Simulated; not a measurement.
# Cd2In4Se8, r2SCAN: a self-consistent calculation at fixed positions

Program: an electronic-structure code (development build), plane waves with its own PAW datasets. The cell is a known structure type with other elements put in, then strained and with its atoms displaced. It was generated, and needn't be a real material.

## Input

Lengths are in Å, energies in eV and positions fractional. Keys for the starting density, mixing and convergence are left out.

```yaml
crystal:
  lattice:
    - [-0.007544, 5.71673, 5.768153]
    - [5.752202, -0.016941, 5.77755]
    - [5.749751, 5.723675, -0.014489]
  atoms:
    - { symbol: Cd, position: [0.988408, 0.016042, 0.985922] }
    - { symbol: Cd, position: [0.304684, 0.20048, 0.233574] }
    - { symbol: In, position: [0.617675, 0.676698, 0.584513] }
    - { symbol: In, position: [0.123729, 0.609443, 0.669866] }
    - { symbol: In, position: [0.607386, 0.617999, 0.161923] }
    - { symbol: In, position: [0.583372, 0.21368, 0.62925] }
    - { symbol: Se, position: [0.456397, 0.352169, 0.408946] }
    - { symbol: Se, position: [0.424497, 0.811335, 0.901018] }
    - { symbol: Se, position: [0.389301, 0.455263, 0.837015] }
    - { symbol: Se, position: [0.777194, 0.427727, 0.89955] }
    - { symbol: Se, position: [0.82773, 0.37743, 0.388038] }
    - { symbol: Se, position: [0.844762, 0.905217, 0.816237] }
    - { symbol: Se, position: [0.406694, 0.880508, 0.297907] }
    - { symbol: Se, position: [0.847032, 0.918304, 0.363158] }
kpoints:
  mp_grid: { grid: [3, 3, 3], shift: [0.0, 0.0, 0.0] }
magnetization:
  spin_polarized: false
scf:
  occupations: { method: methfessel_paxton, width: 0.0487 }
  lower_state_search: "off"
hamiltonian:
  pseudopotentials: { kind: paw }
  xc: r2scan
basis:
  ecutwfc: 500
```

## Result

- Free energy: -82809.4288 eV per cell, -5914.9592 eV per atom (its zero depends on the PAW datasets)
- Energy extrapolated to zero smearing: -82809.4285 eV per cell
- Valence electrons: 220
- k-points at the start of the run: 14
- Spin: not polarised

Electrons near each atom are the smooth valence density's integral over a sphere (radii in Å: Cd 1.40, In 1.40, Se 1.40). The spheres may overlap, only waves up to 11 Å⁻¹ are summed, and the values aren't ionic charges.

| Atom | Electrons |
|---|---|
| Cd 1 | 18.63 |
| Cd 2 | 18.82 |
| In 3 | 11.33 |
| In 4 | 11.27 |
| In 5 | 11.71 |
| In 6 | 12.05 |
| Se 7 | 15.61 |
| Se 8 | 15.07 |
| Se 9 | 15.17 |
| Se 10 | 15.03 |
| Se 11 | 15.21 |
| Se 12 | 15.03 |
| Se 13 | 15.51 |
| Se 14 | 15.01 |

Long-wave Fourier components of the smooth valence density, as the integral over the cell of the density times exp(-iG·r), in electrons:

| h k l | d, Å | Re | Im |
|---|---|---|---|
| 0 1 0 | 6.656 | -1.17 | 1.55 |
| 0 0 1 | 6.652 | 2.81 | -1.67 |
| 1 0 0 | 6.641 | -31.4 | 20.2 |
| 1 1 1 | 6.630 | -12.8 | -2.22 |
| 1 1 0 | 5.780 | 21.2 | -1.85 |
| 0 1 1 | 5.755 | -3.64 | -5.90 |
| 1 0 1 | 5.729 | 3.94 | 1.91 |
| 1 0 -1 | 4.080 | 24.8 | -17.4 |
| 0 1 -1 | 4.077 | 31.6 | 27.9 |
| 1 2 1 | 4.076 | 30.3 | 10.6 |
| 1 -1 0 | 4.064 | 33.5 | -5.05 |
| 2 1 1 | 4.060 | 37.4 | 8.05 |
| 1 1 2 | 4.056 | 33.8 | 6.56 |
| 1 1 -1 | 3.486 | 40.2 | -41.4 |

This state isn't known to be the ground state.
